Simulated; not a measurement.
# NiO3Bi, PBE +U: a self-consistent calculation at fixed positions

Program: an electronic-structure code (development build), plane waves with its own PAW datasets. The cell is a known structure type with other elements put in, at an estimated volume. It was generated, and needn't be a real material.

## Input

Lengths are in Å, energies in eV and positions fractional. Keys for the starting density, mixing and convergence are left out.

```yaml
crystal:
  lattice:
    - [3.8767921, 0.0, 0.0]
    - [0.0, 3.8767921, 0.0]
    - [0.0, 0.0, 3.8767921]
  symmetry: { detect: false, time_reversal: true }
  atoms:
    - { symbol: Ni, position: [0.0, 0.0, 0.0], spin: 3.0 }
    - { symbol: O, position: [0.5, 0.0, 0.0] }
    - { symbol: O, position: [0.0, 0.5, 0.0] }
    - { symbol: O, position: [0.0, 0.0, 0.5] }
    - { symbol: Bi, position: [0.5, 0.5, 0.5] }
kpoints:
  mp_grid: { grid: [5, 5, 5], shift: [0.5, 0.5, 0.5] }
magnetization:
  spin_polarized: true
scf:
  occupations: { method: gaussian, width: 0.0101 }
  lower_state_search: "off"
hamiltonian:
  pseudopotentials: { kind: paw }
  xc: pbe
  hubbard:
    projectors: all-electron-ortho-atomic
    sites: [{ l: d, u_eff: 2.01, site: 0 }]
basis:
  ecutwfc: 420
```

## Result

- Free energy: -19934.3033 eV per cell, -3986.8607 eV per atom (its zero depends on the PAW datasets)
- Energy extrapolated to zero smearing: -19934.3031 eV per cell
- Valence electrons: 51
- k-points at the start of the run: 63
- Spin: collinear
- Total spin moment of the cell: about 1.0 μB

Electrons near each atom are the smooth valence density's integral over a sphere (radii in Å: Ni 1.38, O 0.95, Bi 1.40). The spheres may overlap, only waves up to 11 Å⁻¹ are summed, and the values aren't ionic charges. The spin moments are the program's own, from other spheres that don't overlap.

| Atom | Electrons | Spin moment, μB |
|---|---|---|
| Ni 1 | 18.50 | 0.99 |
| O 2 | 5.61 | -0.01 |
| O 3 | 5.61 | -0.01 |
| O 4 | 5.61 | -0.01 |
| Bi 5 | 12.36 | 0.00 |

Eigenvalues of the Hubbard occupation matrices (spin up; spin down):

- Ni 1 3d: 0.81 0.81 1.00 1.00 1.00; 0.31 0.31 0.99 0.99 0.99

Long-wave Fourier components of the smooth valence density, as the integral over the cell of the density times exp(-iG·r), in electrons:

| h k l | d, Å | Re | Im |
|---|---|---|---|
| 0 0 1 | 3.877 | 10.2 | 0.00 |
| 0 1 0 | 3.877 | 10.2 | 0.00 |
| 1 0 0 | 3.877 | 10.2 | 0.00 |
| 0 1 1 | 2.741 | 15.7 | 0.00 |
| 0 1 -1 | 2.741 | 15.7 | 0.00 |
| 1 0 1 | 2.741 | 15.7 | 0.00 |
| 1 0 -1 | 2.741 | 15.7 | 0.00 |
| 1 1 0 | 2.741 | 15.7 | 0.00 |
| 1 -1 0 | 2.741 | 15.7 | 0.00 |
| 1 1 1 | 2.238 | -4.40 | 0.00 |
| 1 1 -1 | 2.238 | -4.40 | 0.00 |
| 1 -1 1 | 2.238 | -4.40 | 0.00 |
| 1 -1 -1 | 2.238 | -4.40 | 0.00 |
| 0 0 2 | 1.938 | 22.9 | 0.00 |

This state isn't known to be the ground state.
